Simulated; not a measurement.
# Ni2I4, a composed functional: a self-consistent calculation at fixed positions

Program: an electronic-structure code (development build), plane waves with its own PAW datasets. The cell is a known structure type with other elements put in, at an estimated volume. It was generated, and needn't be a real material.

## Input

Lengths are in Å, energies in eV and positions fractional. Keys for the starting density, mixing and convergence are left out.

```yaml
crystal:
  lattice:
    - [0.0, 5.806005, 5.806005]
    - [5.806005, 0.0, 5.806005]
    - [5.806005, 5.806005, 0.0]
  atoms:
    - { symbol: Ni, position: [0.0, 0.0, 0.0] }
    - { symbol: Ni, position: [0.25, 0.25, 0.25] }
    - { symbol: I, position: [0.625, 0.625, 0.625] }
    - { symbol: I, position: [0.125, 0.625, 0.625] }
    - { symbol: I, position: [0.625, 0.625, 0.125] }
    - { symbol: I, position: [0.625, 0.125, 0.625] }
kpoints:
  mp_grid: { grid: [3, 3, 3], shift: [0.0, 0.0, 0.0] }
magnetization:
  spin_polarized: false
scf:
  occupations: { method: fermi_dirac, width: 0.1234 }
  lower_state_search: "off"
hamiltonian:
  pseudopotentials: { kind: paw }
  xc:
    exchange: { pbe: { weight: 1.0, kappa: 0.592, mu: 0.117 } }
    correlation: { pbe: { weight: 1.0, beta: 0.0818 } }
basis:
  ecutwfc: 420
```

## Result

- Free energy: -41204.5565 eV per cell, -6867.4261 eV per atom (its zero depends on the PAW datasets)
- Energy extrapolated to zero smearing: -41203.9483 eV per cell
- Valence electrons: 104
- k-points at the start of the run: 4
- Spin: not polarised

Electrons near each atom are the smooth valence density's integral over a sphere (radii in Å: Ni 1.38, I 1.40). The spheres may overlap, only waves up to 11 Å⁻¹ are summed, and the values aren't ionic charges.

| Atom | Electrons |
|---|---|
| Ni 1 | 16.66 |
| Ni 2 | 16.66 |
| I 3 | 14.91 |
| I 4 | 14.91 |
| I 5 | 14.91 |
| I 6 | 14.91 |

Long-wave Fourier components of the smooth valence density, as its integral over the cell times exp(-iG·r), in electrons:

| h k l | d, Å | Re | Im |
|---|---|---|---|
| 0 1 0 | 6.704 | -4.80 | 4.80 |
| 1 0 0 | 6.704 | -4.80 | 4.80 |
| 1 1 1 | 6.704 | -4.80 | -4.80 |
| 0 0 1 | 6.704 | -4.80 | 4.80 |
| 0 1 -1 | 4.106 | 30.1 | 0.00 |
| 1 0 -1 | 4.106 | 30.1 | 0.00 |
| 1 1 2 | 4.106 | 30.1 | 0.00 |
| 1 2 1 | 4.106 | 30.1 | 0.00 |
| 1 -1 0 | 4.106 | 30.1 | 0.00 |
| 2 1 1 | 4.106 | 30.1 | 0.00 |
| 2 2 1 | 3.501 | 30.5 | -30.5 |
| 0 1 2 | 3.501 | 30.5 | 30.5 |
| 0 2 1 | 3.501 | 30.5 | 30.5 |
| 1 0 2 | 3.501 | 30.5 | 30.5 |

This state isn't known to be the ground state.
